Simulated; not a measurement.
# TaH3F, a composed functional: a self-consistent calculation at fixed positions

Program: an electronic-structure code (development build), plane waves with its own PAW datasets. The system is an isolated atom, molecule or cluster in a periodic box.

## Input

Lengths are in Å, energies in eV and positions fractional. Keys for the starting density, mixing and convergence are left out.

```yaml
crystal:
  lattice:
    - [14.092814, 0.0, 0.0]
    - [0.0, 14.189834, 0.0]
    - [0.0, 0.0, 14.031721]
  atoms:
    - { symbol: Ta, position: [0.481483266, 0.475732416, 0.489202471] }
    - { symbol: H, position: [0.509252861, 0.400572976, 0.594913259] }
    - { symbol: H, position: [0.403330681, 0.409335588, 0.405086741] }
    - { symbol: H, position: [0.596669319, 0.508229968, 0.426049686] }
    - { symbol: F, position: [0.416446637, 0.599427024, 0.532744629] }
kpoints:
  mp_grid: { grid: [1, 1, 1], shift: [0.0, 0.0, 0.0] }
magnetization:
  spin_polarized: true
scf:
  occupations: { method: cold, width: 0.0491 }
hamiltonian:
  pseudopotentials: { kind: paw }
  xc: { exchange: slater, correlation: pbe }
basis:
  ecutwfc: 420
```

## Result

- Free energy: -10420.8111 eV per cell, -2084.1622 eV per atom (its zero depends on the PAW datasets)
- Energy extrapolated to zero smearing: -10420.8058 eV per cell
- Valence electrons: 23
- k-points at the start of the run: 1
- Spin: collinear
- Total spin moment of the cell: about 1.0 μB

Electrons near each atom are the smooth valence density's integral over a sphere (radii in Å: Ta 1.40, H 0.66, F 0.96). The spheres may overlap, only waves up to 11 Å⁻¹ are summed, and the values aren't ionic charges. The spin moments are the program's own, from other spheres that don't overlap.

| Atom | Electrons | Spin moment, μB |
|---|---|---|
| Ta 1 | 10.99 | 0.32 |
| H 2 | 0.61 | -0.01 |
| H 3 | 0.61 | -0.01 |
| H 4 | 0.60 | -0.01 |
| F 5 | 6.59 | 0.00 |

Long-wave Fourier components of the smooth valence density, as its integral over the cell times exp(-iG·r), in electrons:

| h k l | d, Å | Re | Im |
|---|---|---|---|
| 0 1 0 | 14.190 | -20.5 | 1.18 |
| 1 0 0 | 14.093 | -21.0 | -4.90 |
| 0 0 1 | 14.032 | -21.7 | 0.15 |
| 1 1 0 | 9.999 | 20.3 | 3.27 |
| 1 -1 0 | 9.999 | 17.2 | 4.79 |
| 0 1 1 | 9.977 | 18.5 | -1.22 |
| 0 1 -1 | 9.977 | 20.3 | -1.45 |
| 1 0 1 | 9.944 | 20.3 | 4.52 |
| 1 0 -1 | 9.944 | 19.3 | 4.87 |
| 1 1 1 | 8.143 | -19.0 | -2.38 |
| 1 1 -1 | 8.143 | -19.6 | -3.55 |
| 1 -1 1 | 8.143 | -17.4 | -5.50 |
| 1 -1 -1 | 8.143 | -15.1 | -4.06 |
| 0 2 0 | 7.095 | 14.3 | -1.43 |

This state isn't known to be the ground state.
